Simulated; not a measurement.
# AsYbRh3, a composed functional: a self-consistent calculation at fixed positions

Program: an electronic-structure code (development build), plane waves with its own PAW datasets. The cell is a known structure type with other elements put in, at an estimated volume. It was generated, and needn't be a real material.

## Input

Lengths are in Å, energies in eV and positions fractional. Keys for the starting density, mixing and convergence are left out.

```yaml
crystal:
  lattice:
    - [4.38829, 0.0, 0.0]
    - [0.0, 4.38829, 0.0]
    - [0.0, 0.0, 4.38829]
  atoms:
    - { symbol: As, position: [0.5, 0.5, 0.5] }
    - { symbol: Yb, position: [0.0, 0.0, 0.0] }
    - { symbol: Rh, position: [0.0, 0.5, 0.5] }
    - { symbol: Rh, position: [0.5, 0.0, 0.5] }
    - { symbol: Rh, position: [0.5, 0.5, 0.0] }
kpoints:
  mp_grid: { grid: [4, 4, 4], shift: [0.0, 0.0, 0.0] }
magnetization:
  spin_polarized: false
scf:
  occupations: { method: fermi_dirac }
  lower_state_search: "off"
hamiltonian:
  pseudopotentials: { kind: paw }
  xc: { exchange: { b88: 0.67, rpw86: 0.33 }, correlation: pbesol }
basis:
  ecutwfc: 420
```

## Result

- Free energy: -38046.7214 eV per cell, -7609.3443 eV per atom (its zero depends on the PAW datasets)
- Energy extrapolated to zero smearing: -38046.6161 eV per cell
- Valence electrons: 90
- k-points at the start of the run: 10
- Spin: not polarised

Electrons near each atom are the smooth valence density's integral over a sphere (radii in Å: As 1.40, Yb 1.40, Rh 1.40). The spheres may overlap, only waves up to 11 Å⁻¹ are summed, and the values aren't ionic charges.

| Atom | Electrons |
|---|---|
| As 1 | 15.99 |
| Yb 2 | 22.03 |
| Rh 3 | 16.64 |
| Rh 4 | 16.64 |
| Rh 5 | 16.64 |

Long-wave Fourier components of the smooth valence density, as its integral over the cell times exp(-iG·r), in electrons:

| h k l | d, Å | Re | Im |
|---|---|---|---|
| 0 0 1 | 4.388 | -6.10 | 0.00 |
| 0 1 0 | 4.388 | -6.10 | 0.00 |
| 1 0 0 | 4.388 | -6.10 | 0.00 |
| 0 1 1 | 3.103 | 15.9 | 0.00 |
| 0 1 -1 | 3.103 | 15.9 | 0.00 |
| 1 0 1 | 3.103 | 15.9 | 0.00 |
| 1 0 -1 | 3.103 | 15.9 | 0.00 |
| 1 1 0 | 3.103 | 15.9 | 0.00 |
| 1 -1 0 | 3.103 | 15.9 | 0.00 |
| 1 1 1 | 2.534 | 33.1 | 0.00 |
| 1 1 -1 | 2.534 | 33.1 | 0.00 |
| 1 -1 1 | 2.534 | 33.1 | 0.00 |
| 1 -1 -1 | 2.534 | 33.1 | 0.00 |
| 0 0 2 | 2.194 | 43.9 | 0.00 |

This state isn't known to be the ground state.
